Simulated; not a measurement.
# In3CsS, a composed functional: a self-consistent calculation at fixed positions

Program: an electronic-structure code (development build), plane waves with its own PAW datasets. The cell is a known structure type with other elements put in, at an estimated volume, with no exact symmetry. It was generated, and needn't be a real material.

## Input

Lengths are in Å, energies in eV and positions fractional. Keys for the starting density, mixing and convergence are left out.

```yaml
crystal:
  lattice:
    - [3.89394721, 2.25331186, 3.29589557]
    - [-3.88814539, 2.23643385, 3.30055427]
    - [-0.01171494, -4.48822256, 3.29717907]
  atoms:
    - { symbol: In, position: [0.480572, 0.978837, 0.483495] }
    - { symbol: In, position: [0.5608, 0.529334, 0.975304] }
    - { symbol: In, position: [0.982201, 0.546835, 0.527929] }
    - { symbol: Cs, position: [0.039534, 0.990884, 0.97092] }
    - { symbol: S, position: [0.540888, 0.560015, 0.574769] }
kpoints:
  mp_grid: { grid: [3, 3, 3], shift: [0.0, 0.5, 0.5] }
magnetization:
  spin_polarized: false
scf:
  occupations: { method: fermi_dirac, width: 0.013 }
  lower_state_search: "off"
hamiltonian:
  pseudopotentials: { kind: paw }
  xc: { exchange: r2scan, correlation: pbe }
basis:
  ecutwfc: 500
```

## Result

- Free energy: -23424.1187 eV per cell, -4684.8237 eV per atom (its zero depends on the PAW datasets)
- Energy extrapolated to zero smearing: -23424.1175 eV per cell
- Valence electrons: 54
- k-points at the start of the run: 14
- Spin: not polarised

Electrons near each atom are the smooth valence density's integral over a sphere (radii in Å: In 1.40, Cs 1.40, S 1.32). The spheres may overlap, only waves up to 11 Å⁻¹ are summed, and the values aren't ionic charges.

| Atom | Electrons |
|---|---|
| In 1 | 11.40 |
| In 2 | 11.53 |
| In 3 | 11.39 |
| Cs 4 | 6.71 |
| S 5 | 5.65 |

Long-wave Fourier components of the smooth valence density, as its integral over the cell times exp(-iG·r), in electrons:

| h k l | d, Å | Re | Im |
|---|---|---|---|
| 1 0 0 | 5.574 | -8.58 | 3.53 |
| 0 0 1 | 5.566 | -8.87 | 5.61 |
| 0 1 0 | 5.565 | -8.52 | 8.60 |
| 0 1 1 | 3.992 | -3.00 | -7.88 |
| 1 1 0 | 3.987 | -2.63 | -8.73 |
| 1 0 1 | 3.983 | -1.72 | 2.12 |
| 1 0 -1 | 3.896 | 0.20 | 1.19 |
| 1 -1 0 | 3.891 | -0.54 | -6.27 |
| 0 1 -1 | 3.881 | -0.57 | 1.51 |
| 1 1 1 | 3.298 | 24.9 | -0.62 |
| 1 -1 -1 | 3.195 | 22.5 | -2.46 |
| 1 1 -1 | 3.187 | 21.8 | -4.86 |
| 1 -1 1 | 3.183 | 23.9 | 2.83 |
| 2 0 0 | 2.787 | 23.1 | -4.13 |

This state isn't known to be the ground state.
